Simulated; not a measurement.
# Sr2Cd4, r2SCAN: a self-consistent calculation at fixed positions

Program: an electronic-structure code (development build), plane waves with its own PAW datasets. The cell is disordered. It was generated, and needn't be a real material.

## Input

Lengths are in Å, energies in eV and positions fractional. Keys for the starting density, mixing and convergence are left out.

```yaml
crystal:
  lattice:
    - [5.80494, 0.243168, 0.104918]
    - [-0.772137, 5.768308, -0.259795]
    - [0.434661, 0.900134, 5.721117]
  atoms:
    - { symbol: Sr, position: [0.397169, 0.791886, 0.924057] }
    - { symbol: Sr, position: [0.806655, 0.569402, 0.267215] }
    - { symbol: Cd, position: [0.388406, 0.317781, 0.660614] }
    - { symbol: Cd, position: [0.88057, 0.338656, 0.784654] }
    - { symbol: Cd, position: [0.056599, 0.103389, 0.207288] }
    - { symbol: Cd, position: [0.93184, 0.861859, 0.685914] }
kpoints:
  mp_grid: { grid: [3, 3, 3], shift: [0.5, 0.0, 0.0] }
magnetization:
  spin_polarized: false
scf:
  occupations: { method: methfessel_paxton, width: 0.077 }
  lower_state_search: "off"
hamiltonian:
  pseudopotentials: { kind: paw }
  xc: r2scan
basis:
  ecutwfc: 500
```

## Result

- Free energy: -40182.8244 eV per cell, -6697.1374 eV per atom (its zero depends on the PAW datasets)
- Energy extrapolated to zero smearing: -40182.8243 eV per cell
- Valence electrons: 100
- k-points at the start of the run: 14
- Spin: not polarised

Electrons near each atom are the smooth valence density's integral over a sphere (radii in Å: Sr 1.40, Cd 1.40). The spheres may overlap, only waves up to 11 Å⁻¹ are summed, and the values aren't ionic charges.

| Atom | Electrons |
|---|---|
| Sr 1 | 8.01 |
| Sr 2 | 8.05 |
| Cd 3 | 18.70 |
| Cd 4 | 18.75 |
| Cd 5 | 18.73 |
| Cd 6 | 18.79 |

Long-wave Fourier components of the smooth valence density, as the integral over the cell of the density times exp(-iG·r), in electrons:

| h k l | d, Å | Re | Im |
|---|---|---|---|
| 0 1 0 | 5.766 | 3.99 | -17.8 |
| 1 0 0 | 5.752 | 28.9 | 4.41 |
| 0 0 1 | 5.744 | -1.97 | 27.5 |
| 0 1 1 | 4.313 | 8.03 | -7.86 |
| 1 0 1 | 4.306 | -3.22 | -4.81 |
| 1 -1 0 | 4.299 | 24.7 | -7.50 |
| 1 1 0 | 3.878 | 9.34 | -7.88 |
| 0 1 -1 | 3.863 | -1.71 | 12.4 |
| 1 0 -1 | 3.859 | 8.81 | 4.17 |
| 1 1 1 | 3.459 | -18.8 | -23.3 |
| 1 -1 -1 | 3.442 | -20.0 | 17.4 |
| 1 -1 1 | 3.441 | -10.6 | 4.87 |
| 1 1 -1 | 3.015 | 27.0 | -21.1 |
| 0 2 0 | 2.883 | -13.9 | 20.8 |

This state isn't known to be the ground state.
